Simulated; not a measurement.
# Be4Te4F6MgPd, r2SCAN: a self-consistent calculation at fixed positions

Program: an electronic-structure code (development build), plane waves with its own PAW datasets. The cell is a stack of two films. It was generated, and needn't be a real material.

## Input

Lengths are in Å, energies in eV and positions fractional. Keys for the starting density, mixing and convergence are left out.

```yaml
crystal:
  lattice:
    - [4.340412, -0.015797, 0.011034]
    - [-2.156523, -3.742639, -0.017728]
    - [0.039738, 0.050775, 15.679994]
  atoms:
    - { symbol: Be, position: [0.028272, 0.057737, 0.06415] }
    - { symbol: Be, position: [0.398118, 0.817497, 0.214031] }
    - { symbol: Be, position: [0.684765, 0.406415, 0.369795] }
    - { symbol: Be, position: [0.06999, 0.112135, 0.509797] }
    - { symbol: Te, position: [0.409901, 0.776709, 0.083234] }
    - { symbol: Te, position: [0.745781, 0.455442, 0.237615] }
    - { symbol: Te, position: [0.070717, 0.123205, 0.394591] }
    - { symbol: Te, position: [0.417958, 0.807221, 0.548233] }
    - { symbol: F, position: [0.81545, 0.731164, 0.688107] }
    - { symbol: F, position: [0.50786, 0.162156, 0.666991] }
    - { symbol: F, position: [0.222409, 0.534809, 0.672543] }
    - { symbol: F, position: [0.232365, 0.162413, 0.833574] }
    - { symbol: F, position: [0.564154, 0.860402, 0.833532] }
    - { symbol: F, position: [0.884117, 0.469805, 0.827065] }
    - { symbol: Mg, position: [0.888194, 0.168227, 0.923614] }
    - { symbol: Pd, position: [0.519522, 0.495191, 0.744087] }
kpoints:
  mp_grid: { grid: [5, 5, 2], shift: [0.5, 0.5, 0.0] }
magnetization:
  spin_polarized: false
scf:
  occupations: { method: methfessel_paxton, width: 0.0131 }
  lower_state_search: "off"
hamiltonian:
  pseudopotentials: { kind: paw }
  xc: r2scan
basis:
  ecutwfc: 500
```

## Result

- Free energy: -42108.9627 eV per cell, -2631.8102 eV per atom (its zero depends on the PAW datasets)
- Energy extrapolated to zero smearing: -42108.9627 eV per cell
- Valence electrons: 142
- k-points at the start of the run: 26
- Spin: not polarised

Electrons near each atom are the smooth valence density's integral over a sphere (radii in Å: Be 1.31, Te 1.40, F 0.96, Mg 1.40, Pd 1.40). The spheres may overlap, only waves up to 11 Å⁻¹ are summed, and the values aren't ionic charges.

| Atom | Electrons |
|---|---|
| Be 1 | 1.74 |
| Be 2 | 2.17 |
| Be 3 | 2.15 |
| Be 4 | 2.78 |
| Te 5 | 14.37 |
| Te 6 | 14.42 |
| Te 7 | 14.61 |
| Te 8 | 14.08 |
| F 9 | 7.38 |
| F 10 | 6.78 |
| F 11 | 6.81 |
| F 12 | 6.78 |
| F 13 | 6.74 |
| F 14 | 6.72 |
| Mg 15 | 9.22 |
| Pd 16 | 19.96 |

Long-wave Fourier components of the smooth valence density, as its integral over the cell times exp(-iG·r), in electrons:

| h k l | d, Å | Re | Im |
|---|---|---|---|
| 0 0 1 | 15.680 | -4.60 | 26.8 |
| 0 0 2 | 7.840 | -24.5 | -1.80 |
| 0 0 3 | 5.226 | -4.53 | -13.4 |
| 0 0 4 | 3.920 | -3.20 | -2.28 |
| 1 0 0 | 3.769 | -18.5 | 1.50 |
| 0 1 0 | 3.750 | -7.36 | 3.07 |
| 1 -1 0 | 3.745 | 2.28 | 11.3 |
| 1 0 1 | 3.665 | 2.47 | -6.72 |
| 1 0 -1 | 3.663 | -2.30 | 24.7 |
| 0 1 -1 | 3.653 | -0.07 | 6.83 |
| 1 -1 1 | 3.649 | -14.3 | 13.9 |
| 0 1 1 | 3.642 | -4.72 | -8.13 |
| 1 -1 -1 | 3.636 | -2.51 | -3.30 |
| 1 0 2 | 3.398 | 1.25 | 10.5 |

This state isn't known to be the ground state.
